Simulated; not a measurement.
# LiMnS2O8, PBE +U: a self-consistent calculation at fixed positions

Program: an electronic-structure code (development build), plane waves with its own PAW datasets. The cell is a known structure type with other elements put in, at an estimated volume. It was generated, and needn't be a real material.

## Input

Lengths are in Å, energies in eV and positions fractional. Keys for the starting density, mixing and convergence are left out.

```yaml
crystal:
  lattice:
    - [3.92314488, 2.58572057, 0.0]
    - [3.92314488, -2.58572057, 0.0]
    - [0.29123112, 0.0, -6.83439434]
  atoms:
    - { symbol: Li, position: [0.0, 0.0, 0.5] }
    - { symbol: Mn, position: [0.0, 0.0, 0.0], spin: 4.5 }
    - { symbol: S, position: [0.3652, 0.3652, 0.77589] }
    - { symbol: S, position: [0.6348, 0.6348, 0.22411] }
    - { symbol: O, position: [0.2362, 0.2362, 0.9565] }
    - { symbol: O, position: [0.7638, 0.7638, 0.0435] }
    - { symbol: O, position: [0.2862, 0.2862, 0.5754] }
    - { symbol: O, position: [0.7138, 0.7138, 0.4246] }
    - { symbol: O, position: [0.7285, 0.2359, 0.7952] }
    - { symbol: O, position: [0.7641, 0.2715, 0.2048] }
    - { symbol: O, position: [0.2715, 0.7641, 0.2048] }
    - { symbol: O, position: [0.2359, 0.7285, 0.7952] }
kpoints:
  mp_grid: { grid: [4, 4, 3], shift: [0.0, 0.0, 0.5] }
magnetization:
  spin_polarized: true
scf:
  occupations: { method: methfessel_paxton, width: 0.0287 }
  lower_state_search: "off"
hamiltonian:
  pseudopotentials: { kind: paw }
  xc: pbe
  hubbard:
    projectors: all-electron-ortho-atomic
    sites: [{ species: Mn, l: d, u_eff: 1.83 }]
basis:
  ecutwfc: 420
```

## Result

- Free energy: -10442.9869 eV per cell, -870.2489 eV per atom (its zero depends on the PAW datasets)
- Energy extrapolated to zero smearing: -10442.9868 eV per cell
- Valence electrons: 78
- k-points at the start of the run: 17
- Spin: collinear
- Total spin moment of the cell: about 4.0 μB

Electrons near each atom are the smooth valence density's integral over a sphere (radii in Å: Li 1.40, Mn 1.40, S 1.32, O 0.95). The spheres may overlap, only waves up to 11 Å⁻¹ are summed, and the values aren't ionic charges. The spin moments are the program's own, from other spheres that don't overlap.

| Atom | Electrons | Spin moment, μB |
|---|---|---|
| Li 1 | 2.42 | 0.00 |
| Mn 2 | 15.60 | 3.17 |
| S 3 | 8.60 | 0.02 |
| S 4 | 8.60 | 0.02 |
| O 5 | 5.88 | 0.01 |
| O 6 | 5.88 | 0.01 |
| O 7 | 5.79 | 0.01 |
| O 8 | 5.79 | 0.01 |
| O 9 | 5.85 | 0.02 |
| O 10 | 5.85 | 0.02 |
| O 11 | 5.85 | 0.02 |
| O 12 | 5.85 | 0.02 |

Eigenvalues of the Hubbard occupation matrices (spin up; spin down):

- Mn 2 3d: 0.56 0.84 0.99 0.99 0.99; 0.07 0.09 0.10 0.20 0.23

Long-wave Fourier components of the smooth valence density, as its integral over the cell times exp(-iG·r), in electrons:

| h k l | d, Å | Re | Im |
|---|---|---|---|
| 0 0 1 | 6.834 | 19.7 | 0.00 |
| 0 1 0 | 4.317 | 7.47 | 0.00 |
| 1 0 0 | 4.317 | 7.47 | 0.00 |
| 1 1 0 | 3.920 | 13.4 | 0.00 |
| 0 1 1 | 3.689 | 22.9 | 0.00 |
| 1 0 1 | 3.689 | 22.9 | 0.00 |
| 0 1 -1 | 3.612 | -0.06 | 0.00 |
| 1 0 -1 | 3.612 | -0.06 | 0.00 |
| 1 1 1 | 3.464 | 1.86 | 0.00 |
| 0 0 2 | 3.417 | 5.32 | 0.00 |
| 1 1 -1 | 3.339 | 23.1 | 0.00 |
| 0 1 2 | 2.710 | 12.0 | 0.00 |
| 1 0 2 | 2.710 | 12.0 | 0.00 |
| 0 1 -2 | 2.649 | 14.6 | 0.00 |

This state isn't known to be the ground state.
